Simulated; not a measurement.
# NaZn4As3, a composed functional: a self-consistent calculation at fixed positions

Program: an electronic-structure code (development build), plane waves with its own PAW datasets. The cell is strained, with displaced atoms. It was generated, and needn't be a real material.

## Input

Lengths are in Å, energies in eV and positions fractional. Keys for the starting density, mixing and convergence are left out.

```yaml
crystal:
  lattice:
    - [2.01919, 3.660684, -0.048681]
    - [-2.066226, 3.68784, -0.079865]
    - [0.097602, -2.644479, 11.527446]
  atoms:
    - { symbol: Na, position: [0.502125, 0.503236, 0.499294] }
    - { symbol: Zn, position: [0.095904, 0.097005, 0.278908] }
    - { symbol: Zn, position: [0.918979, 0.900119, 0.724241] }
    - { symbol: Zn, position: [0.296926, 0.302975, 0.899797] }
    - { symbol: Zn, position: [0.704731, 0.687094, 0.097503] }
    - { symbol: As, position: [0.224657, 0.213685, 0.676936] }
    - { symbol: As, position: [0.771602, 0.783511, 0.321343] }
    - { symbol: As, position: [0.997814, 0.984807, 0.003778] }
kpoints:
  mp_grid: { grid: [5, 5, 2], shift: [0.0, 0.0, 0.0] }
magnetization:
  spin_polarized: false
scf:
  occupations: { method: cold, width: 0.0232 }
  lower_state_search: "off"
hamiltonian:
  pseudopotentials: { kind: paw }
  xc: { exchange: b88, correlation: lyp }
basis:
  ecutwfc: 420
```

## Result

- Free energy: -29405.7580 eV per cell, -3675.7197 eV per atom (its zero depends on the PAW datasets)
- Energy extrapolated to zero smearing: -29405.7580 eV per cell
- Valence electrons: 102
- k-points at the start of the run: 26
- Spin: not polarised

Electrons near each atom are the smooth valence density's integral over a sphere (radii in Å: Na 1.40, Zn 1.40, As 1.40). The spheres may overlap, only waves up to 11 Å⁻¹ are summed, and the values aren't ionic charges.

| Atom | Electrons |
|---|---|
| Na 1 | 8.21 |
| Zn 2 | 11.32 |
| Zn 3 | 11.29 |
| Zn 4 | 11.15 |
| Zn 5 | 11.17 |
| As 6 | 14.23 |
| As 7 | 14.25 |
| As 8 | 14.16 |

Long-wave Fourier components of the smooth valence density, as its integral over the cell times exp(-iG·r), in electrons:

| h k l | d, Å | Re | Im |
|---|---|---|---|
| 0 0 1 | 11.479 | 8.01 | -0.26 |
| 0 0 2 | 5.739 | -8.38 | -0.22 |
| 0 0 3 | 3.826 | 31.0 | -0.97 |
| 1 1 -1 | 3.665 | 16.3 | 1.29 |
| 1 1 0 | 3.567 | -10.2 | -0.09 |
| 0 1 0 | 3.559 | 17.4 | 1.20 |
| 0 1 -1 | 3.535 | -10.9 | 0.89 |
| 1 0 0 | 3.531 | 17.7 | -0.39 |
| 1 0 -1 | 3.480 | -10.6 | 0.10 |
| 1 1 -2 | 3.421 | 30.2 | 1.86 |
| 0 1 1 | 3.279 | 26.2 | 1.09 |
| 1 0 1 | 3.278 | 29.2 | 0.82 |
| 0 1 -2 | 3.222 | -17.2 | 0.96 |
| 1 1 1 | 3.195 | -15.2 | 1.72 |

This state isn't known to be the ground state.
